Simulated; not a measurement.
# Sb2Be2Na2, a composed functional: a self-consistent calculation at fixed positions

Program: an electronic-structure code (development build), plane waves with its own PAW datasets. The cell is strained, with displaced atoms. It was generated, and needn't be a real material.

## Input

Lengths are in Å, energies in eV and positions fractional. Keys for the starting density, mixing and convergence are left out.

```yaml
crystal:
  lattice:
    - [4.043818, 0.008808, 0.035153]
    - [-2.014281, 3.464745, -0.02063]
    - [0.07906, -0.00793, 9.07469]
  atoms:
    - { symbol: Sb, position: [0.346405, 0.681201, 0.250182] }
    - { symbol: Sb, position: [0.70565, 0.337419, 0.745928] }
    - { symbol: Be, position: [0.332245, 0.66543, 0.74907] }
    - { symbol: Be, position: [0.660438, 0.335787, 0.249715] }
    - { symbol: Na, position: [0.016181, 0.993336, 0.003373] }
    - { symbol: Na, position: [0.999839, 0.993387, 0.497851] }
kpoints:
  mp_grid: { grid: [4, 4, 1], shift: [0, 0, 0] }
magnetization:
  spin_polarized: false
scf:
  occupations: { method: gaussian, width: 0.2842 }
hamiltonian:
  pseudopotentials: { kind: paw }
  xc: { exchange: pbe, correlation: pbe, exx: { coeff: 0.12 } }
basis:
  ecutwfc: 420
```

## Result

The hybrid ran on the mesh above. Its free energy and density were then corrected to a 5×5×2 mesh, by adding the change that a PBE run showed between the two meshes.

- Free energy: -16132.0393 eV per cell, -2688.6732 eV per atom (its zero depends on the PAW datasets)
- Valence electrons: 52
- k-points at the start of the run: 10
- Spin: not polarised

Electrons near each atom are the smooth valence density's integral over a sphere (radii in Å: Sb 1.40, Be 1.31, Na 1.40). The spheres may overlap, only waves up to 11 Å⁻¹ are summed, and the values aren't ionic charges.

| Atom | Electrons |
|---|---|
| Sb 1 | 13.41 |
| Sb 2 | 13.42 |
| Be 3 | 2.06 |
| Be 4 | 2.04 |
| Na 5 | 8.26 |
| Na 6 | 8.27 |

Long-wave Fourier components of the smooth valence density, as the integral over the cell of the density times exp(-iG·r), in electrons:

| h k l | d, Å | Re | Im |
|---|---|---|---|
| 0 0 1 | 9.074 | -0.39 | -0.28 |
| 0 0 2 | 4.537 | -10.5 | -0.71 |
| 1 0 0 | 3.500 | 4.73 | 0.69 |
| 1 -1 0 | 3.487 | 1.34 | -0.05 |
| 0 1 0 | 3.469 | 3.82 | 1.15 |
| 1 0 1 | 3.281 | -15.9 | 1.69 |
| 1 -1 1 | 3.272 | 14.2 | -2.42 |
| 1 0 -1 | 3.250 | 15.9 | -3.53 |
| 0 1 -1 | 3.242 | -15.5 | 1.41 |
| 0 1 1 | 3.238 | 15.7 | -1.02 |
| 1 -1 -1 | 3.237 | -13.9 | 1.32 |
| 0 0 3 | 3.025 | 0.72 | -0.67 |
| 1 0 2 | 2.790 | 20.8 | -1.77 |
| 1 -1 2 | 2.786 | 22.7 | -2.03 |

This state isn't known to be the ground state.
